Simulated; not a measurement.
# Pt4I2, PBE: a self-consistent calculation at fixed positions

Program: an electronic-structure code (development build), plane waves with its own PAW datasets. The cell is a known structure type with other elements put in, at an estimated volume. It was generated, and needn't be a real material.

## Input

Lengths are in Å, energies in eV and positions fractional. Keys for the starting density, mixing and convergence are left out.

```yaml
crystal:
  lattice:
    - [0.0, 4.195298, 4.195298]
    - [4.195298, 0.0, 4.195298]
    - [4.195298, 4.195298, 0.0]
  atoms:
    - { symbol: Pt, position: [0.625, 0.625, 0.625] }
    - { symbol: Pt, position: [0.125, 0.625, 0.625] }
    - { symbol: Pt, position: [0.625, 0.625, 0.125] }
    - { symbol: Pt, position: [0.625, 0.125, 0.625] }
    - { symbol: I, position: [0.0, 0.0, 0.0] }
    - { symbol: I, position: [0.25, 0.25, 0.25] }
kpoints:
  mp_grid: { grid: [4, 4, 4], shift: [0.0, 0.0, 0.0] }
magnetization:
  spin_polarized: false
scf:
  occupations: { method: fermi_dirac, width: 0.0389 }
  lower_state_search: "off"
hamiltonian:
  pseudopotentials: { kind: paw }
  xc: pbe
basis:
  ecutwfc: 420
```

## Result

- Free energy: -65112.0467 eV per cell, -10852.0078 eV per atom (its zero depends on the PAW datasets)
- Energy extrapolated to zero smearing: -65112.0009 eV per cell
- Valence electrons: 106
- k-points at the start of the run: 8
- Spin: not polarised

Electrons near each atom are the smooth valence density's integral over a sphere (radii in Å: Pt 1.40, I 1.40). The spheres may overlap, only waves up to 11 Å⁻¹ are summed, and the values aren't ionic charges.

| Atom | Electrons |
|---|---|
| Pt 1 | 16.60 |
| Pt 2 | 16.60 |
| Pt 3 | 16.60 |
| Pt 4 | 16.60 |
| I 5 | 14.83 |
| I 6 | 14.83 |

Long-wave Fourier components of the smooth valence density, as its integral over the cell times exp(-iG·r), in electrons:

| h k l | d, Å | Re | Im |
|---|---|---|---|
| 0 0 1 | 4.844 | -7.19 | 7.19 |
| 0 1 0 | 4.844 | -7.19 | 7.19 |
| 1 0 0 | 4.844 | -7.19 | 7.19 |
| 1 1 1 | 4.844 | -7.19 | -7.19 |
| 0 1 -1 | 2.966 | 19.8 | 0.00 |
| 1 0 -1 | 2.966 | 19.8 | 0.00 |
| 1 1 2 | 2.966 | 19.8 | 0.00 |
| 1 2 1 | 2.966 | 19.8 | 0.00 |
| 1 -1 0 | 2.966 | 19.8 | 0.00 |
| 2 1 1 | 2.966 | 19.8 | 0.00 |
| 0 1 2 | 2.530 | 21.3 | 21.3 |
| 0 2 1 | 2.530 | 21.3 | 21.3 |
| 1 0 2 | 2.530 | 21.3 | 21.3 |
| 1 2 2 | 2.530 | 21.3 | -21.3 |

This state isn't known to be the ground state.
